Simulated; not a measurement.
# O, PBE: a self-consistent calculation at fixed positions

Program: an electronic-structure code (development build), plane waves with its own PAW datasets. The system is an isolated atom, molecule or cluster in a periodic box.

## Input

Lengths are in Å, energies in eV and positions fractional. Keys for the starting density, mixing and convergence are left out.

```yaml
crystal:
  lattice:
    - [7.186637, 0.0, 0.0]
    - [0.0, 7.647936, 0.0]
    - [0.0, 0.0, 6.487796]
  atoms:
    - { symbol: O, position: [0.973274, 0.812421, 0.386155] }
kpoints:
  mp_grid: { grid: [1, 1, 1], shift: [0.0, 0.0, 0.0] }
magnetization:
  spin_polarized: false
scf:
  occupations: { method: fermi_dirac }
  lower_state_search: "off"
hamiltonian:
  pseudopotentials: { kind: paw }
  xc: pbe
basis:
  ecutwfc: 420
```

## Result

- Free energy: -560.3368 eV per cell, -560.3368 eV per atom (its zero depends on the PAW datasets)
- Energy extrapolated to zero smearing: -560.1458 eV per cell
- Valence electrons: 6
- k-points at the start of the run: 1
- Spin: not polarised

Electrons near each atom are the smooth valence density's integral over a sphere (radii in Å: O 0.95). The spheres may overlap, only waves up to 11 Å⁻¹ are summed, and the values aren't ionic charges.

| Atom | Electrons |
|---|---|
| O 1 | 5.00 |

Long-wave Fourier components of the smooth valence density, as its integral over the cell times exp(-iG·r), in electrons:

| h k l | d, Å | Re | Im |
|---|---|---|---|
| 0 1 0 | 7.648 | 2.16 | 5.22 |
| 1 0 0 | 7.187 | 5.53 | 0.94 |
| 0 0 1 | 6.488 | -4.17 | -3.62 |
| 1 1 0 | 5.237 | 1.18 | 5.15 |
| 1 -1 0 | 5.237 | 2.81 | -4.48 |
| 0 1 1 | 4.947 | 1.65 | -4.94 |
| 0 1 -1 | 4.947 | -4.66 | -2.33 |
| 1 0 1 | 4.816 | -3.28 | -3.99 |
| 1 0 -1 | 4.816 | -4.42 | 2.69 |
| 1 1 1 | 4.075 | 2.31 | -4.31 |
| 1 1 -1 | 4.075 | -3.95 | -2.89 |
| 1 -1 1 | 4.075 | -4.68 | 1.42 |
| 1 -1 -1 | 4.075 | 0.76 | 4.83 |
| 0 2 0 | 3.824 | -3.37 | 3.36 |

This state isn't known to be the ground state.
